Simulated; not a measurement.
# O6Ba2Mn2, r2SCAN +U: a self-consistent calculation at fixed positions

Program: an electronic-structure code (development build), plane waves with its own PAW datasets. The cell matches entry 4002228 of the Crystallography Open Database, at 1.022 times its volume per atom.

## Input

Lengths are in Å, energies in eV and positions fractional. Keys for the starting density, mixing and convergence are left out.

```yaml
crystal:
  lattice:
    - [5.73972454, 0.0, 0.0]
    - [-2.86986227, 4.97075192, 0.0]
    - [0.0, 0.0, 4.84912104]
  atoms:
    - { symbol: O, position: [0.1495, 0.299, 0.25] }
    - { symbol: O, position: [0.8505, 0.1495, 0.75] }
    - { symbol: O, position: [0.701, 0.8505, 0.25] }
    - { symbol: O, position: [0.8505, 0.701, 0.75] }
    - { symbol: O, position: [0.1495, 0.8505, 0.25] }
    - { symbol: O, position: [0.299, 0.1495, 0.75] }
    - { symbol: Ba, position: [0.3333, 0.6667, 0.75] }
    - { symbol: Ba, position: [0.6666, 0.3333, 0.25] }
    - { symbol: Mn, position: [0.0, 0.0, 0.0] }
    - { symbol: Mn, position: [0.0, 0.0, 0.5] }
  symmetry: { detect: false, time_reversal: true }
kpoints:
  mp_grid: { grid: [4, 4, 4], shift: [0.0, 0.0, 0.5] }
magnetization:
  spin_polarized: true
scf:
  occupations: { method: fermi_dirac, width: 0.1182 }
  lower_state_search: "off"
hamiltonian:
  pseudopotentials: { kind: paw }
  xc: r2scan
  hubbard:
    projectors: all-electron-ortho-atomic
    sites: [{ species: Mn, l: d, u_eff: 3.02 }]
total_charge: -1
basis:
  ecutwfc: 500
```

## Result

- Free energy: -23143.5498 eV per cell, -2314.3550 eV per atom (its zero depends on the PAW datasets)
- Energy extrapolated to zero smearing: -23143.5443 eV per cell
- Valence electrons: 87
- k-points at the start of the run: 32
- Spin: collinear
- Total spin moment of the cell: about 5.0 μB

Electrons near each atom are the smooth valence density's integral over a sphere (radii in Å: O 0.95, Ba 1.40, Mn 1.40). The spheres may overlap, only waves up to 11 Å⁻¹ are summed, and the values aren't ionic charges. The spin moments are the program's own, from other spheres that don't overlap.

| Atom | Electrons | Spin moment, μB |
|---|---|---|
| O 1 | 5.76 | -0.02 |
| O 2 | 5.76 | -0.02 |
| O 3 | 5.76 | -0.02 |
| O 4 | 5.76 | -0.02 |
| O 5 | 5.76 | -0.02 |
| O 6 | 5.76 | -0.02 |
| Ba 7 | 7.37 | 0.00 |
| Ba 8 | 7.37 | 0.00 |
| Mn 9 | 16.07 | 1.87 |
| Mn 10 | 15.95 | 2.63 |

Long-wave Fourier components of the smooth valence density, as its integral over the cell times exp(-iG·r), in electrons:

| h k l | d, Å | Re | Im |
|---|---|---|---|
| 0 1 0 | 4.971 | 28.7 | 0.00 |
| 1 0 0 | 4.971 | 28.7 | 0.00 |
| 1 -1 0 | 4.971 | 28.7 | 0.00 |
| 0 0 1 | 4.849 | 0.05 | 0.00 |
| 0 1 1 | 3.471 | -0.85 | 0.00 |
| 0 1 -1 | 3.471 | 1.01 | 0.00 |
| 1 0 1 | 3.471 | 1.01 | 0.00 |
| 1 0 -1 | 3.471 | -0.84 | 0.00 |
| 1 -1 1 | 3.471 | -0.84 | 0.00 |
| 1 -1 -1 | 3.471 | 1.01 | 0.00 |
| 1 1 0 | 2.870 | 18.2 | 0.00 |
| 1 -2 0 | 2.870 | 18.2 | 0.00 |
| 2 -1 0 | 2.870 | 18.2 | 0.00 |
| 0 2 0 | 2.485 | 4.68 | 0.00 |

This state isn't known to be the ground state.
